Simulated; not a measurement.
# HoF6Co6, PBE: a self-consistent calculation at fixed positions

Program: an electronic-structure code (development build), plane waves with its own PAW datasets. The cell is disordered. It was generated, and needn't be a real material.

## Input

Lengths are in Å, energies in eV and positions fractional. Keys for the starting density, mixing and convergence are left out.

```yaml
crystal:
  lattice:
    - [6.694934, 0.079394, -0.201333]
    - [-0.562333, 4.613081, -1.22185]
    - [-0.551042, -0.251555, 5.30168]
  atoms:
    - { symbol: Ho, position: [0.078379, 0.843907, 0.571696] }
    - { symbol: F, position: [0.939022, 0.319975, 0.55804] }
    - { symbol: F, position: [0.398706, 0.170892, 0.564654] }
    - { symbol: F, position: [0.788325, 0.122033, 0.948253] }
    - { symbol: F, position: [0.407982, 0.499571, 0.268273] }
    - { symbol: F, position: [0.908164, 0.130308, 0.24156] }
    - { symbol: F, position: [0.471007, 0.293638, 0.888979] }
    - { symbol: Co, position: [0.627953, 0.8128, 0.55459] }
    - { symbol: Co, position: [0.097677, 0.488981, 0.950416] }
    - { symbol: Co, position: [0.207213, 0.103579, 0.162238] }
    - { symbol: Co, position: [0.754275, 0.5684, 0.093626] }
    - { symbol: Co, position: [0.438662, 0.761375, 0.927295] }
    - { symbol: Co, position: [0.613393, 0.205665, 0.317381] }
kpoints:
  mp_grid: { grid: [3, 4, 4], shift: [0.5, 0.0, 0.5] }
magnetization:
  spin_polarized: false
scf:
  occupations: { method: fermi_dirac }
  lower_state_search: "off"
hamiltonian:
  pseudopotentials: { kind: paw }
  xc: pbe
basis:
  ecutwfc: 420
```

## Result

- Free energy: -46904.5831 eV per cell, -3608.0449 eV per atom (its zero depends on the PAW datasets)
- Energy extrapolated to zero smearing: -46903.7575 eV per cell
- Valence electrons: 165
- k-points at the start of the run: 24
- Spin: not polarised

Electrons near each atom are the smooth valence density's integral over a sphere (radii in Å: Ho 1.40, F 0.96, Co 1.39). The spheres may overlap, only waves up to 11 Å⁻¹ are summed, and the values aren't ionic charges.

| Atom | Electrons |
|---|---|
| Ho 1 | 18.87 |
| F 2 | 6.72 |
| F 3 | 6.70 |
| F 4 | 6.69 |
| F 5 | 6.70 |
| F 6 | 6.77 |
| F 7 | 6.70 |
| Co 8 | 16.25 |
| Co 9 | 16.35 |
| Co 10 | 16.42 |
| Co 11 | 16.34 |
| Co 12 | 16.34 |
| Co 13 | 16.43 |

Long-wave Fourier components of the smooth valence density, as its integral over the cell times exp(-iG·r), in electrons:

| h k l | d, Å | Re | Im |
|---|---|---|---|
| 1 0 0 | 6.570 | -7.66 | 2.14 |
| 0 0 1 | 5.040 | 11.1 | -12.7 |
| 0 1 0 | 4.557 | 4.98 | -1.58 |
| 1 0 -1 | 4.372 | -9.80 | -12.2 |
| 0 1 -1 | 4.045 | -0.74 | -3.40 |
| 1 -1 0 | 4.024 | -2.96 | -3.61 |
| 1 0 1 | 3.707 | 8.15 | -4.61 |
| 1 1 0 | 3.516 | -1.86 | -8.83 |
| 1 1 -1 | 3.458 | -1.27 | -9.67 |
| 1 -1 1 | 3.431 | -19.9 | -0.23 |
| 2 0 0 | 3.285 | 9.30 | -23.0 |
| 2 0 -1 | 2.994 | -13.7 | -6.09 |
| 0 1 1 | 2.963 | -48.8 | -5.79 |
| 1 -1 -1 | 2.920 | 9.02 | 20.7 |

This state isn't known to be the ground state.
